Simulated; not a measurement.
# LaO3V, a composed functional: a self-consistent calculation at fixed positions

Program: an electronic-structure code (development build), plane waves with its own PAW datasets. The cell is a known structure type with other elements put in, at an estimated volume. It was generated, and needn't be a real material.

## Input

Lengths are in Å, energies in eV and positions fractional. Keys for the starting density, mixing and convergence are left out.

```yaml
crystal:
  lattice:
    - [3.91598655, 0.0, 0.0]
    - [0.0, 3.91598655, 0.0]
    - [0.0, 0.0, 3.91598655]
  atoms:
    - { symbol: La, position: [0.0, 0.0, 0.0] }
    - { symbol: O, position: [0.5, 0.5, 0.0] }
    - { symbol: O, position: [0.0, 0.5, 0.5] }
    - { symbol: O, position: [0.5, 0.0, 0.5] }
    - { symbol: V, position: [0.5, 0.5, 0.5], spin: 2.0 }
kpoints:
  mp_grid: { grid: [5, 5, 5], shift: [0, 0, 0] }
magnetization:
  spin_polarized: true
scf:
  occupations: { method: gaussian, width: 0.0792 }
hamiltonian:
  pseudopotentials: { kind: paw }
  xc:
    exchange: pbe
    correlation: pbe
    exx: { coeff: 0.35, omega: 0.188 }
basis:
  ecutwfc: 420
```

## Result

- Free energy: -10877.0327 eV per cell, -2175.4065 eV per atom (its zero depends on the PAW datasets)
- Energy extrapolated to zero smearing: -10877.0327 eV per cell
- Valence electrons: 42
- k-points at the start of the run: 10
- Spin: collinear
- Total spin moment of the cell: about 2.0 μB

Electrons near each atom are the smooth valence density's integral over a sphere (radii in Å: La 1.40, O 0.95, V 1.40). The spheres may overlap, only waves up to 11 Å⁻¹ are summed, and the values aren't ionic charges. The spin moments are the program's own, from other spheres that don't overlap.

| Atom | Electrons | Spin moment, μB |
|---|---|---|
| La 1 | 7.98 | 0.01 |
| O 2 | 5.80 | 0.02 |
| O 3 | 5.80 | 0.02 |
| O 4 | 5.80 | 0.02 |
| V 5 | 13.25 | 1.50 |

Long-wave Fourier components of the smooth valence density, as the integral over the cell of the density times exp(-iG·r), in electrons:

| h k l | d, Å | Re | Im |
|---|---|---|---|
| 0 0 1 | 3.916 | -9.15 | 0.00 |
| 0 1 0 | 3.916 | -9.15 | 0.00 |
| 1 0 0 | 3.916 | -9.15 | 0.00 |
| 0 1 1 | 2.769 | 6.92 | 0.00 |
| 0 1 -1 | 2.769 | 6.81 | 0.00 |
| 1 0 1 | 2.769 | 6.81 | 0.00 |
| 1 0 -1 | 2.769 | 6.92 | 0.00 |
| 1 1 0 | 2.769 | 6.81 | 0.00 |
| 1 -1 0 | 2.769 | 6.92 | 0.00 |
| 1 1 1 | 2.261 | 6.38 | 0.00 |
| 1 1 -1 | 2.261 | 6.38 | 0.00 |
| 1 -1 1 | 2.261 | 6.38 | 0.00 |
| 1 -1 -1 | 2.261 | 6.28 | 0.00 |
| 0 0 2 | 1.958 | 15.7 | 0.00 |

This state isn't known to be the ground state. A hybrid can settle in a wrong state on a partly filled d or f shell, so these values are doubtful.
